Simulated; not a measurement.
# Pb3I6, B3LYP: a self-consistent calculation at fixed positions

Program: an electronic-structure code (development build), plane waves with its own PAW datasets. The cell is strained, with displaced atoms. It was generated, and needn't be a real material.

## Input

Lengths are in Å, energies in eV and positions fractional. Keys for the starting density, mixing and convergence are left out.

```yaml
crystal:
  lattice:
    - [4.737448, -0.012949, -0.134753]
    - [-2.379938, 3.937432, 0.041624]
    - [-0.619118, -0.136624, 20.473889]
  atoms:
    - { symbol: Pb, position: [0.993505, 0.983067, 0.986873] }
    - { symbol: Pb, position: [0.987651, 0.979596, 0.341464] }
    - { symbol: Pb, position: [0.696648, 0.372581, 0.66376] }
    - { symbol: I, position: [0.960471, 0.977624, 0.579141] }
    - { symbol: I, position: [0.333067, 0.683655, 0.084281] }
    - { symbol: I, position: [0.662339, 0.348333, 0.904378] }
    - { symbol: I, position: [0.362143, 0.641932, 0.757058] }
    - { symbol: I, position: [0.698042, 0.362836, 0.247154] }
    - { symbol: I, position: [0.351633, 0.691101, 0.427214] }
kpoints:
  mp_grid: { grid: [3, 3, 1], shift: [0, 0, 0] }
magnetization:
  spin_polarized: false
scf:
  occupations: { method: fermi_dirac }
hamiltonian:
  pseudopotentials: { kind: paw }
  xc: b3lyp
basis:
  ecutwfc: 420
```

## Result

The hybrid ran on the mesh above. Its free energy and density were then corrected to a 5×5×1 mesh, by adding the change that a BLYP run showed between the two meshes.

- Free energy: -80941.1002 eV per cell, -8993.4556 eV per atom (its zero depends on the PAW datasets)
- Valence electrons: 144
- k-points at the start of the run: 5
- Spin: not polarised

Electrons near each atom are the smooth valence density's integral over a sphere (radii in Å: Pb 1.40, I 1.40). The spheres may overlap, only waves up to 11 Å⁻¹ are summed, and the values aren't ionic charges.

| Atom | Electrons |
|---|---|
| Pb 1 | 11.82 |
| Pb 2 | 11.82 |
| Pb 3 | 11.84 |
| I 4 | 15.14 |
| I 5 | 15.09 |
| I 6 | 15.14 |
| I 7 | 15.11 |
| I 8 | 15.10 |
| I 9 | 15.13 |

Long-wave Fourier components of the smooth valence density, as its integral over the cell times exp(-iG·r), in electrons:

| h k l | d, Å | Re | Im |
|---|---|---|---|
| 0 0 1 | 20.447 | -1.28 | 2.94 |
| 0 0 2 | 10.223 | 1.55 | 3.55 |
| 0 0 3 | 6.816 | 24.5 | 1.63 |
| 0 0 4 | 5.112 | -2.15 | 1.09 |
| 0 0 5 | 4.089 | 0.77 | -1.99 |
| 1 -1 0 | 4.065 | -0.64 | 2.54 |
| 1 0 0 | 4.043 | -4.46 | 5.17 |
| 1 -1 -1 | 4.020 | -8.57 | -10.2 |
| 1 0 -1 | 4.010 | -6.13 | 6.27 |
| 1 -1 1 | 3.954 | -9.55 | -3.91 |
| 0 1 0 | 3.931 | -8.13 | 10.1 |
| 1 0 1 | 3.924 | -12.2 | -4.35 |
| 0 1 -1 | 3.870 | -13.1 | -0.46 |
| 0 1 1 | 3.850 | -6.50 | -12.1 |

This state isn't known to be the ground state.
